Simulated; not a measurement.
# V2Cl4, PBE: a self-consistent calculation at fixed positions

Program: an electronic-structure code (development build), plane waves with its own PAW datasets. The cell is a known structure type with other elements put in, at an estimated volume. It was generated, and needn't be a real material.

## Input

Lengths are in Å, energies in eV and positions fractional. Keys for the starting density, mixing and convergence are left out.

```yaml
crystal:
  lattice:
    - [1.79640482, 1.03715191, 5.81859621]
    - [-1.7964058, 3.11146562, 0.0]
    - [5.38921642, -1.03715191, -5.81859621]
  atoms:
    - { symbol: V, position: [0.0, 0.0, 0.0], spin: 2, spin_axis: [0.67378, -0.12967, -0.72746] }
    - { symbol: V, position: [0.5, 0.0, 0.5], spin: -2, spin_axis: [0.67378, -0.12967, -0.72746] }
    - { symbol: Cl, position: [0.176665, 0.41167, 0.411665] }
    - { symbol: Cl, position: [0.676665, 0.41167, 0.911665] }
    - { symbol: Cl, position: [0.323335, 0.58833, 0.088335] }
    - { symbol: Cl, position: [0.823335, 0.58833, 0.588335] }
kpoints:
  mp_grid: { grid: [4, 6, 3], shift: [0.0, 0.0, 0.0] }
magnetization:
  noncollinear: true
  spin_orbit: false
scf:
  occupations: { method: gaussian, width: 0.0603 }
hamiltonian:
  pseudopotentials: { kind: paw }
  xc: pbe
basis:
  ecutwfc: 420
```

## Result

- Free energy: -10149.6267 eV per cell, -1691.6045 eV per atom (its zero depends on the PAW datasets)
- Energy extrapolated to zero smearing: -10149.6267 eV per cell
- Valence electrons: 54
- k-points at the start of the run: 28
- Spin: spinor wavefunctions
- Total spin moment of the cell: about (0.0, 0.0, 0.0) μB

Electrons near each atom are the smooth valence density's integral over a sphere (radii in Å: V 1.40, Cl 1.28). The spheres may overlap, only waves up to 11 Å⁻¹ are summed, and the values aren't ionic charges. The spin moments are the program's own, under a smooth weight round each atom that overlaps its neighbours', so an atom can show some of a neighbour's spin and they needn't add up to the total.

| Atom | Electrons | Spin moment (x, y, z), μB |
|---|---|---|
| V 1 | 12.02 | 1.54, -0.30, -1.66 |
| V 2 | 12.02 | -1.54, 0.30, 1.66 |
| Cl 3 | 6.28 | -0.01, 0.00, 0.02 |
| Cl 4 | 6.28 | 0.01, 0.00, -0.02 |
| Cl 5 | 6.28 | 0.01, 0.00, -0.02 |
| Cl 6 | 6.28 | -0.01, 0.00, 0.02 |

Long-wave Fourier components of the smooth valence density, as the integral over the cell of the density times exp(-iG·r), in electrons:

| h k l | d, Å | Re | Im |
|---|---|---|---|
| 1 0 -1 | 5.819 | 24.7 | 0.00 |
| 0 1 0 | 3.063 | 4.72 | 0.00 |
| 0 1 -2 | 3.063 | 4.72 | 0.00 |
| 1 0 1 | 3.063 | 4.75 | 0.00 |
| 0 0 2 | 2.931 | 22.4 | 0.00 |
| 1 1 -1 | 2.931 | 22.4 | 0.00 |
| 1 -1 1 | 2.931 | 22.4 | 0.00 |
| 2 0 -2 | 2.909 | 3.33 | 0.00 |
| 1 1 -3 | 2.534 | 8.22 | 0.00 |
| 1 -1 -1 | 2.534 | 8.22 | 0.00 |
| 2 0 0 | 2.534 | 8.26 | 0.00 |
| 1 0 -3 | 2.323 | 21.7 | 0.00 |
| 2 1 -2 | 2.323 | 21.7 | 0.00 |
| 2 -1 0 | 2.323 | 21.7 | 0.00 |

This state isn't known to be the ground state.
